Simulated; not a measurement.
# Cs2NaVO6, r2SCAN +U: a self-consistent calculation at fixed positions

Program: an electronic-structure code (development build), plane waves with its own PAW datasets. The cell is a slab in vacuum. It was generated, and needn't be a real material.

## Input

Lengths are in Å, energies in eV and positions fractional. Keys for the starting density, mixing and convergence are left out.

```yaml
crystal:
  lattice:
    - [6.390762, 0.0, 0.0]
    - [3.096639, -5.500675, 0.0]
    - [0.0, 0.0, 21.3391125]
  atoms:
    - { symbol: Cs, position: [0.254953, 0.24258, 0.41524003] }
    - { symbol: Cs, position: [0.532323, 0.558976, 0.53216211] }
    - { symbol: Na, position: [0.173558, 0.251879, 0.60167041] }
    - { symbol: V, position: [0.884799, 0.883388, 0.48225017], spin: 2.0 }
    - { symbol: O, position: [0.002138, 0.551886, 0.52904795] }
    - { symbol: O, position: [0.542372, 0.06007, 0.52291017] }
    - { symbol: O, position: [0.713009, 0.184016, 0.42533953] }
    - { symbol: O, position: [0.174545, 0.759547, 0.39832959] }
    - { symbol: O, position: [0.68973, 0.72248, 0.42429232] }
    - { symbol: O, position: [0.999136, 0.049726, 0.53993415] }
kpoints:
  mp_grid: { grid: [3, 3, 1], shift: [0.5, 0.5, 0.0] }
magnetization:
  spin_polarized: true
scf:
  occupations: { method: fermi_dirac, width: 0.0349 }
hamiltonian:
  pseudopotentials: { kind: paw }
  xc: r2scan
  hubbard:
    projectors: all-electron-ortho-atomic
    sites: [{ species: V, l: d, u_eff: 1.38 }]
efield:
  axis: 3
  dipole_correction: true
  amplitude: -0.044
basis:
  ecutwfc: 500
```

## Result

- Free energy: -19180.1893 eV per cell, -1918.0189 eV per atom (its zero depends on the PAW datasets)
- Energy extrapolated to zero smearing: -19180.1893 eV per cell
- Valence electrons: 76
- k-points at the start of the run: 5
- Spin: collinear
- Total spin moment of the cell: about 4.0 μB

Electrons near each atom are the smooth valence density's integral over a sphere (radii in Å: Cs 1.40, Na 1.40, V 1.40, O 0.95). The spheres may overlap, only waves up to 11 Å⁻¹ are summed, and the values aren't ionic charges. The spin moments are the program's own, from other spheres that don't overlap.

| Atom | Electrons | Spin moment, μB |
|---|---|---|
| Cs 1 | 6.70 | 0.03 |
| Cs 2 | 6.69 | 0.01 |
| Na 3 | 8.21 | 0.00 |
| V 4 | 12.02 | -1.02 |
| O 5 | 5.49 | 0.42 |
| O 6 | 5.40 | 0.80 |
| O 7 | 5.36 | 0.90 |
| O 8 | 5.25 | 1.19 |
| O 9 | 5.28 | 1.16 |
| O 10 | 5.48 | 0.41 |

Eigenvalues of the Hubbard occupation matrices (spin up; spin down):

- V 4 3d: 0.10 0.10 0.15 0.23 0.28; 0.38 0.41 0.43 0.50 0.56

Long-wave Fourier components of the smooth valence density, as its integral over the cell times exp(-iG·r), in electrons:

| h k l | d, Å | Re | Im |
|---|---|---|---|
| 0 0 1 | 21.339 | -69.2 | -4.56 |
| 0 0 2 | 10.670 | 51.3 | 7.00 |
| 0 0 3 | 7.113 | -28.4 | -6.23 |
| 1 0 0 | 5.569 | 10.7 | 2.40 |
| 0 1 0 | 5.501 | 9.27 | -0.55 |
| 1 1 0 | 5.483 | -6.28 | 9.97 |
| 1 0 1 | 5.388 | -6.55 | -2.42 |
| 1 0 -1 | 5.388 | -12.9 | -6.21 |
| 0 0 4 | 5.335 | 7.97 | 2.59 |
| 0 1 1 | 5.327 | -3.24 | -2.44 |
| 0 1 -1 | 5.327 | -14.7 | 1.25 |
| 1 1 1 | 5.310 | 10.1 | -13.4 |
| 1 1 -1 | 5.310 | 0.28 | -6.79 |
| 1 0 2 | 4.937 | 1.38 | 5.80 |

This state isn't known to be the ground state.
